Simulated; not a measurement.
# Cu2Cs2Cl6, r2SCAN: a self-consistent calculation at fixed positions

Program: an electronic-structure code (development build), plane waves with its own PAW datasets. The cell is a known structure type with other elements put in, at an estimated volume. It was generated, and needn't be a real material.

## Input

Lengths are in Å, energies in eV and positions fractional. Keys for the starting density, mixing and convergence are left out.

```yaml
crystal:
  lattice:
    - [0.0, 7.29330218, 0.0]
    - [7.29330218, 0.0, 0.0]
    - [3.64665158, 3.64665158, -5.29226942]
  atoms:
    - { symbol: Cu, position: [0.0, 0.0, 0.0] }
    - { symbol: Cu, position: [0.5, 0.5, 0.0] }
    - { symbol: Cs, position: [0.75, 0.25, 0.5] }
    - { symbol: Cs, position: [0.25, 0.75, 0.5] }
    - { symbol: Cl, position: [0.288, 0.288, 0.424] }
    - { symbol: Cl, position: [0.712, 0.712, 0.576] }
    - { symbol: Cl, position: [0.228, 0.228, 0.0] }
    - { symbol: Cl, position: [0.228, 0.772, 0.0] }
    - { symbol: Cl, position: [0.772, 0.772, 0.0] }
    - { symbol: Cl, position: [0.772, 0.228, 0.0] }
kpoints:
  mp_grid: { grid: [3, 3, 4], shift: [0.0, 0.0, 0.5] }
magnetization:
  spin_polarized: false
scf:
  occupations: { method: cold, width: 0.0183 }
  lower_state_search: "off"
hamiltonian:
  pseudopotentials: { kind: paw }
  xc: r2scan
basis:
  ecutwfc: 500
```

## Result

- Free energy: -31149.0912 eV per cell, -3114.9091 eV per atom (its zero depends on the PAW datasets)
- Energy extrapolated to zero smearing: -31149.0910 eV per cell
- Valence electrons: 98
- k-points at the start of the run: 12
- Spin: not polarised

Electrons near each atom are the smooth valence density's integral over a sphere (radii in Å: Cu 1.40, Cs 1.40, Cl 1.28). The spheres may overlap, only waves up to 11 Å⁻¹ are summed, and the values aren't ionic charges.

| Atom | Electrons |
|---|---|
| Cu 1 | 18.26 |
| Cu 2 | 18.23 |
| Cs 3 | 6.64 |
| Cs 4 | 6.64 |
| Cl 5 | 6.23 |
| Cl 6 | 6.23 |
| Cl 7 | 6.17 |
| Cl 8 | 6.17 |
| Cl 9 | 6.17 |
| Cl 10 | 6.17 |

Long-wave Fourier components of the smooth valence density, as the integral over the cell of the density times exp(-iG·r), in electrons:

| h k l | d, Å | Re | Im |
|---|---|---|---|
| 0 1 1 | 6.006 | 0.43 | 0.00 |
| 1 0 1 | 6.006 | 0.43 | 0.00 |
| 0 1 0 | 6.006 | 0.43 | 0.00 |
| 1 0 0 | 6.006 | 0.43 | 0.00 |
| 0 0 1 | 5.292 | 34.6 | 0.00 |
| 1 1 1 | 5.157 | 33.7 | 0.00 |
| 1 -1 0 | 5.157 | 33.7 | 0.00 |
| 1 1 2 | 3.693 | 31.9 | 0.00 |
| 1 -1 1 | 3.693 | 31.9 | 0.00 |
| 1 -1 -1 | 3.693 | 31.9 | 0.00 |
| 1 1 0 | 3.693 | 31.9 | 0.00 |
| 0 2 1 | 3.647 | 31.2 | 0.00 |
| 2 0 1 | 3.647 | 31.2 | 0.00 |
| 0 1 2 | 3.176 | 7.17 | 0.00 |

This state isn't known to be the ground state.
